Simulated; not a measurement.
# CoDy3C4, PBE: a self-consistent calculation at fixed positions

Program: an electronic-structure code (development build), plane waves with its own PAW datasets. The cell is a known structure type with other elements put in, then strained and with its atoms displaced. It was generated, and needn't be a real material.

## Input

Lengths are in Å, energies in eV and positions fractional. Keys for the starting density, mixing and convergence are left out.

```yaml
crystal:
  lattice:
    - [-0.058905, 4.835943, -0.006866]
    - [3.761745, -0.045289, -0.023563]
    - [1.893721, 2.404804, -6.571153]
  atoms:
    - { symbol: Co, position: [0.989058, 0.531855, 0.998651] }
    - { symbol: Dy, position: [0.511181, 0.027813, 0.007005] }
    - { symbol: Dy, position: [0.82517, 0.838857, 0.370586] }
    - { symbol: Dy, position: [0.185798, 0.152677, 0.644314] }
    - { symbol: C, position: [0.458444, 0.636538, 0.748882] }
    - { symbol: C, position: [0.796228, 0.616042, 0.757565] }
    - { symbol: C, position: [0.542875, 0.397613, 0.253577] }
    - { symbol: C, position: [0.217048, 0.360674, 0.243608] }
kpoints:
  mp_grid: { grid: [4, 5, 3], shift: [0.0, 0.5, 0.0] }
magnetization:
  spin_polarized: false
scf:
  occupations: { method: fermi_dirac }
  lower_state_search: "off"
hamiltonian:
  pseudopotentials: { kind: paw }
  xc: pbe
basis:
  ecutwfc: 420
```

## Result

- Free energy: -37935.0547 eV per cell, -4741.8818 eV per atom (its zero depends on the PAW datasets)
- Energy extrapolated to zero smearing: -37933.9741 eV per cell
- Valence electrons: 93
- k-points at the start of the run: 31
- Spin: not polarised

Electrons near each atom are the smooth valence density's integral over a sphere (radii in Å: Co 1.39, Dy 1.40, C 1.06). The spheres may overlap, only waves up to 11 Å⁻¹ are summed, and the values aren't ionic charges.

| Atom | Electrons |
|---|---|
| Co 1 | 16.60 |
| Dy 2 | 18.04 |
| Dy 3 | 17.96 |
| Dy 4 | 17.98 |
| C 5 | 3.68 |
| C 6 | 3.70 |
| C 7 | 3.72 |
| C 8 | 3.74 |

Long-wave Fourier components of the smooth valence density, as its integral over the cell times exp(-iG·r), in electrons:

| h k l | d, Å | Re | Im |
|---|---|---|---|
| 0 0 1 | 6.556 | 10.7 | 0.44 |
| 1 0 1 | 4.541 | 7.62 | 2.15 |
| 1 0 0 | 4.532 | 7.79 | 1.62 |
| 0 1 1 | 3.627 | 0.33 | -0.53 |
| 0 1 0 | 3.603 | 8.46 | 0.81 |
| 0 0 2 | 3.278 | 12.3 | -0.48 |
| 1 0 2 | 3.247 | -22.5 | 6.53 |
| 1 0 -1 | 3.237 | -22.3 | 0.64 |
| 1 -1 0 | 3.004 | 5.25 | -6.25 |
| 1 1 1 | 2.934 | 4.39 | 3.56 |
| 0 1 2 | 2.869 | -16.2 | 0.31 |
| 0 1 -1 | 2.833 | -17.7 | -0.91 |
| 1 -1 -1 | 2.740 | -41.1 | -3.77 |
| 1 -1 1 | 2.722 | -35.7 | -3.49 |

This state isn't known to be the ground state.
